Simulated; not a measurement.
# Hg2N2La2, PBE: a self-consistent calculation at fixed positions

Program: an electronic-structure code (development build), plane waves with its own PAW datasets. The cell is a known structure type with other elements put in, then strained and with its atoms displaced. It was generated, and needn't be a real material.

## Input

Lengths are in Å, energies in eV and positions fractional. Keys for the starting density, mixing and convergence are left out.

```yaml
crystal:
  lattice:
    - [3.851185, -0.067603, -0.051629]
    - [-0.067603, 3.867763, 0.021683]
    - [-0.119121, 0.050027, 8.929017]
  atoms:
    - { symbol: Hg, position: [0.007707, 0.502944, 0.668099] }
    - { symbol: Hg, position: [0.496433, 0.00224, 0.33168] }
    - { symbol: "N", position: [0.003533, 0.999444, 0.007006] }
    - { symbol: "N", position: [0.504428, 0.506059, 0.002854] }
    - { symbol: La, position: [0.010447, 0.502421, 0.123516] }
    - { symbol: La, position: [0.503777, 0.008323, 0.883781] }
kpoints:
  mp_grid: { grid: [5, 5, 2], shift: [0.0, 0.0, 0.5] }
magnetization:
  spin_polarized: false
scf:
  occupations: { method: fermi_dirac }
  lower_state_search: "off"
hamiltonian:
  pseudopotentials: { kind: paw }
  xc: pbe
basis:
  ecutwfc: 420
```

## Result

- Free energy: -40897.4384 eV per cell, -6816.2397 eV per atom (its zero depends on the PAW datasets)
- Energy extrapolated to zero smearing: -40897.3974 eV per cell
- Valence electrons: 72
- k-points at the start of the run: 25
- Spin: not polarised

Electrons near each atom are the smooth valence density's integral over a sphere (radii in Å: Hg 1.40, N 1.02, La 1.40). The spheres may overlap, only waves up to 11 Å⁻¹ are summed, and the values aren't ionic charges.

| Atom | Electrons |
|---|---|
| Hg 1 | 18.53 |
| Hg 2 | 18.54 |
| N 3 | 5.07 |
| N 4 | 5.06 |
| La 5 | 8.84 |
| La 6 | 8.80 |

Long-wave Fourier components of the smooth valence density, as its integral over the cell times exp(-iG·r), in electrons:

| h k l | d, Å | Re | Im |
|---|---|---|---|
| 0 0 1 | 8.926 | 5.40 | -0.64 |
| 0 0 2 | 4.463 | -6.75 | -0.61 |
| 1 0 0 | 3.848 | -0.02 | -1.28 |
| 1 0 -1 | 3.568 | -0.17 | -17.0 |
| 0 1 1 | 3.561 | 0.01 | -17.5 |
| 0 1 -1 | 3.534 | 0.33 | 17.5 |
| 1 0 1 | 3.501 | -0.18 | 17.6 |
| 0 0 3 | 2.975 | 26.5 | -0.23 |
| 1 0 -2 | 2.953 | 0.28 | 29.8 |
| 0 1 2 | 2.937 | 0.95 | 28.9 |
| 0 1 -2 | 2.907 | -0.28 | -28.4 |
| 1 0 2 | 2.877 | -0.95 | -28.0 |
| 1 -1 0 | 2.776 | -23.9 | -0.05 |
| 1 1 0 | 2.681 | -22.8 | 0.91 |

This state isn't known to be the ground state.
